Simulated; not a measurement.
# Rh3LaB, a composed functional: a self-consistent calculation at fixed positions

Program: an electronic-structure code (development build), plane waves with its own PAW datasets. The cell is strained, with displaced atoms. It was generated, and needn't be a real material.

## Input

Lengths are in Å, energies in eV and positions fractional. Keys for the starting density, mixing and convergence are left out.

```yaml
crystal:
  lattice:
    - [4.227874, 0.077902, -0.181243]
    - [0.077902, 4.263984, -0.020649]
    - [-0.181243, -0.020649, 4.365163]
  atoms:
    - { symbol: Rh, position: [0.008981, 0.473758, 0.49259] }
    - { symbol: Rh, position: [0.476678, 0.956965, 0.490755] }
    - { symbol: Rh, position: [0.483373, 0.516147, 0.99448] }
    - { symbol: La, position: [0.98747, 0.007537, 0.002483] }
    - { symbol: B, position: [0.530371, 0.471996, 0.499362] }
kpoints:
  mp_grid: { grid: [4, 4, 4], shift: [0.0, 0.0, 0.0] }
magnetization:
  spin_polarized: false
scf:
  occupations: { method: methfessel_paxton, width: 0.0126 }
  lower_state_search: "off"
hamiltonian:
  pseudopotentials: { kind: paw }
  xc: { exchange: rpw86, correlation: pbe }
basis:
  ecutwfc: 420
```

## Result

- Free energy: -25808.4739 eV per cell, -5161.6948 eV per atom (its zero depends on the PAW datasets)
- Energy extrapolated to zero smearing: -25808.4739 eV per cell
- Valence electrons: 65
- k-points at the start of the run: 36
- Spin: not polarised

Electrons near each atom are the smooth valence density's integral over a sphere (radii in Å: Rh 1.40, La 1.40, B 1.15). The spheres may overlap, only waves up to 11 Å⁻¹ are summed, and the values aren't ionic charges.

| Atom | Electrons |
|---|---|
| Rh 1 | 16.45 |
| Rh 2 | 16.43 |
| Rh 3 | 16.38 |
| La 4 | 8.39 |
| B 5 | 3.23 |

Long-wave Fourier components of the smooth valence density, as its integral over the cell times exp(-iG·r), in electrons:

| h k l | d, Å | Re | Im |
|---|---|---|---|
| 0 0 1 | 4.353 | -8.96 | -1.06 |
| 0 1 0 | 4.262 | -9.17 | 2.09 |
| 1 0 0 | 4.215 | -8.73 | -3.20 |
| 1 0 -1 | 3.164 | -5.36 | 1.47 |
| 0 1 -1 | 3.056 | -5.13 | 0.57 |
| 1 1 0 | 3.052 | -4.37 | -5.49 |
| 0 1 1 | 3.034 | -5.05 | -0.52 |
| 1 -1 0 | 2.944 | -5.38 | 5.78 |
| 1 0 1 | 2.908 | -5.55 | 0.74 |
| 1 1 -1 | 2.581 | 29.2 | 3.74 |
| 1 -1 -1 | 2.502 | 28.1 | -1.74 |
| 1 1 1 | 2.425 | 26.5 | 5.71 |
| 1 -1 1 | 2.380 | 26.6 | 0.56 |
| 0 0 2 | 2.177 | 25.1 | 2.05 |

This state isn't known to be the ground state.
